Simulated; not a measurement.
# OH, r2SCAN: a self-consistent calculation at fixed positions

Program: an electronic-structure code (development build), plane waves with its own PAW datasets. The system is an isolated atom, molecule or cluster in a periodic box.

## Input

Lengths are in Å, energies in eV and positions fractional. Keys for the starting density, mixing and convergence are left out.

```yaml
crystal:
  lattice:
    - [10.296288, 0.0, 0.0]
    - [0.0, 9.792917, 0.0]
    - [0.0, 0.0, 9.756286]
  atoms:
    - { symbol: O, position: [0.461338109, 0.475098454, 0.518510462], spin: 1.0 }
    - { symbol: H, position: [0.538661891, 0.524901546, 0.481489538], spin: 0.0 }
kpoints:
  mp_grid: { grid: [1, 1, 1], shift: [0.0, 0.0, 0.0] }
magnetization:
  spin_polarized: true
scf:
  occupations: { method: fermi_dirac }
hamiltonian:
  pseudopotentials: { kind: paw }
  xc: r2scan
basis:
  ecutwfc: 500
```

## Result

- Free energy: -581.4557 eV per cell, -290.7278 eV per atom (its zero depends on the PAW datasets)
- Energy extrapolated to zero smearing: -581.4557 eV per cell
- Valence electrons: 7
- k-points at the start of the run: 1
- Spin: collinear
- Total spin moment of the cell: about 1.0 μB

Electrons near each atom are the smooth valence density's integral over a sphere (radii in Å: O 0.95, H 0.66). The spheres may overlap, only waves up to 11 Å⁻¹ are summed, and the values aren't ionic charges. The spin moments are the program's own, from other spheres that don't overlap.

| Atom | Electrons | Spin moment, μB |
|---|---|---|
| O 1 | 5.48 | 0.35 |
| H 2 | 0.97 | -0.01 |

Long-wave Fourier components of the smooth valence density, as its integral over the cell times exp(-iG·r), in electrons:

| h k l | d, Å | Re | Im |
|---|---|---|---|
| 1 0 0 | 10.296 | -6.57 | -1.32 |
| 0 1 0 | 9.793 | -6.67 | -0.85 |
| 0 0 1 | 9.756 | -6.70 | 0.64 |
| 1 1 0 | 7.096 | 6.04 | 2.06 |
| 1 -1 0 | 7.096 | 6.48 | 0.46 |
| 1 0 1 | 7.082 | 6.45 | 0.67 |
| 1 0 -1 | 7.082 | 6.13 | 1.87 |
| 0 1 1 | 6.912 | 6.54 | 0.21 |
| 0 1 -1 | 6.912 | 6.23 | 1.41 |
| 1 1 1 | 5.739 | -6.08 | -1.43 |
| 1 1 -1 | 5.739 | -5.49 | -2.51 |
| 1 -1 1 | 5.739 | -6.22 | 0.15 |
| 1 -1 -1 | 5.739 | -6.22 | -1.04 |
| 2 0 0 | 5.148 | 5.42 | 2.31 |

This state isn't known to be the ground state.
